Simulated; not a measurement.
# LaPd2Si2, r2SCAN: a self-consistent calculation at fixed positions

Program: an electronic-structure code (development build), plane waves with its own PAW datasets. The cell is strained, with displaced atoms. It was generated, and needn't be a real material.

## Input

Lengths are in Å, energies in eV and positions fractional. Keys for the starting density, mixing and convergence are left out.

```yaml
crystal:
  lattice:
    - [-0.014532, 4.244937, -0.041658]
    - [4.452127, -0.014532, 0.047324]
    - [2.16423, 2.163236, -4.949838]
  atoms:
    - { symbol: La, position: [0.984326, 0.978432, 0.042971] }
    - { symbol: Pd, position: [0.809384, 0.219498, 0.490976] }
    - { symbol: Pd, position: [0.352217, 0.714793, 0.529201] }
    - { symbol: Si, position: [0.334516, 0.3492, 0.21358] }
    - { symbol: Si, position: [0.603505, 0.587707, 0.79363] }
kpoints:
  mp_grid: { grid: [5, 5, 4], shift: [0.5, 0.0, 0.5] }
magnetization:
  spin_polarized: false
scf:
  occupations: { method: methfessel_paxton, width: 0.1443 }
  lower_state_search: "off"
hamiltonian:
  pseudopotentials: { kind: paw }
  xc: r2scan
basis:
  ecutwfc: 500
```

## Result

- Free energy: -21516.9203 eV per cell, -4303.3841 eV per atom (its zero depends on the PAW datasets)
- Energy extrapolated to zero smearing: -21516.9205 eV per cell
- Valence electrons: 55
- k-points at the start of the run: 50
- Spin: not polarised

Electrons near each atom are the smooth valence density's integral over a sphere (radii in Å: La 1.40, Pd 1.40, Si 1.40). The spheres may overlap, only waves up to 11 Å⁻¹ are summed, and the values aren't ionic charges.

| Atom | Electrons |
|---|---|
| La 1 | 8.24 |
| Pd 2 | 17.56 |
| Pd 3 | 17.54 |
| Si 4 | 4.00 |
| Si 5 | 4.00 |

Long-wave Fourier components of the smooth valence density, as the integral over the cell of the density times exp(-iG·r), in electrons:

| h k l | d, Å | Re | Im |
|---|---|---|---|
| 0 0 1 | 4.951 | -21.8 | -0.08 |
| 0 1 0 | 4.093 | 2.62 | 0.11 |
| 0 1 1 | 4.028 | -0.41 | -1.84 |
| 1 0 1 | 3.929 | 8.24 | -5.42 |
| 1 0 0 | 3.874 | 0.00 | 1.86 |
| 1 -1 0 | 3.082 | -11.3 | 15.4 |
| 1 1 1 | 3.062 | -15.4 | 9.02 |
| 0 1 -1 | 2.679 | 6.33 | 2.17 |
| 1 -1 1 | 2.651 | 17.8 | -15.2 |
| 1 0 2 | 2.630 | -3.23 | 3.30 |
| 0 1 2 | 2.624 | 7.79 | -0.77 |
| 1 1 0 | 2.605 | 22.4 | -5.45 |
| 1 1 2 | 2.603 | 21.0 | -8.69 |
| 1 -1 -1 | 2.583 | 19.3 | -11.7 |

This state isn't known to be the ground state.
